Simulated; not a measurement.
# NiC4Se2, PBE with spin-orbit coupling: a self-consistent calculation at fixed positions

Program: an electronic-structure code (development build), plane waves with its own PAW datasets. The cell is a known structure type with other elements put in, then strained and with its atoms displaced. It was generated, and needn't be a real material.

## Input

Lengths are in Å, energies in eV and positions fractional. Keys for the starting density, mixing and convergence are left out.

```yaml
crystal:
  lattice:
    - [0.019559, 3.597263, 0.043026]
    - [5.222727, -1.770238, -0.068096]
    - [1.898732, -0.059854, -5.996034]
  atoms:
    - { symbol: Ni, position: [0.997693, 0.000173, 0.00088] }
    - { symbol: C, position: [0.860619, 0.731976, 0.833107] }
    - { symbol: C, position: [0.131834, 0.26293, 0.174395] }
    - { symbol: C, position: [0.767616, 0.525093, 0.79282] }
    - { symbol: C, position: [0.235853, 0.476434, 0.203217] }
    - { symbol: Se, position: [0.627083, 0.243945, 0.74976] }
    - { symbol: Se, position: [0.375318, 0.750165, 0.259479] }
kpoints:
  mp_grid: { grid: [5, 4, 3], shift: [0.0, 0.0, 0.5] }
magnetization:
  noncollinear: true
  spin_orbit: true
scf:
  occupations: { method: fermi_dirac, width: 0.0213 }
hamiltonian:
  pseudopotentials: { kind: paw_fr }
  xc: pbe
total_charge: -2
basis:
  ecutwfc: 420
```

## Result

- Free energy: -17759.0906 eV per cell, -2537.0129 eV per atom (its zero depends on the PAW datasets)
- Energy extrapolated to zero smearing: -17759.0874 eV per cell
- Valence electrons: 68
- k-points at the start of the run: 31
- Spin: spinor wavefunctions, with every site's spin moment under 0.01 μB

Electrons near each atom are the smooth valence density's integral over a sphere (radii in Å: Ni 1.38, C 1.06, Se 1.40). The spheres may overlap, only waves up to 11 Å⁻¹ are summed, and the values aren't ionic charges.

| Atom | Electrons |
|---|---|
| Ni 1 | 18.17 |
| C 2 | 4.49 |
| C 3 | 4.49 |
| C 4 | 5.09 |
| C 5 | 5.08 |
| Se 6 | 16.00 |
| Se 7 | 15.98 |

Long-wave Fourier components of the smooth valence density, as its integral over the cell times exp(-iG·r), in electrons:

| h k l | d, Å | Re | Im |
|---|---|---|---|
| 0 0 1 | 5.978 | 21.1 | -0.13 |
| 0 1 0 | 4.974 | 9.46 | 0.01 |
| 0 1 1 | 4.588 | 33.7 | -0.36 |
| 1 0 0 | 3.401 | 2.08 | 0.42 |
| 1 -1 0 | 3.363 | 1.48 | 0.69 |
| 0 1 -1 | 3.346 | -5.08 | -0.85 |
| 1 -1 -1 | 3.105 | -7.20 | 0.29 |
| 1 0 1 | 3.069 | -7.68 | 0.67 |
| 0 1 2 | 3.007 | 11.6 | 0.08 |
| 0 0 2 | 2.989 | -14.6 | 1.13 |
| 1 0 -1 | 2.855 | 37.6 | 0.71 |
| 1 -1 1 | 2.784 | 36.4 | -0.72 |
| 0 2 1 | 2.600 | 15.5 | -0.08 |
| 0 2 0 | 2.487 | -6.94 | -0.90 |

A later search on this cell and these settings reached a state 1.2 meV per atom lower, so the state above isn't the ground state.
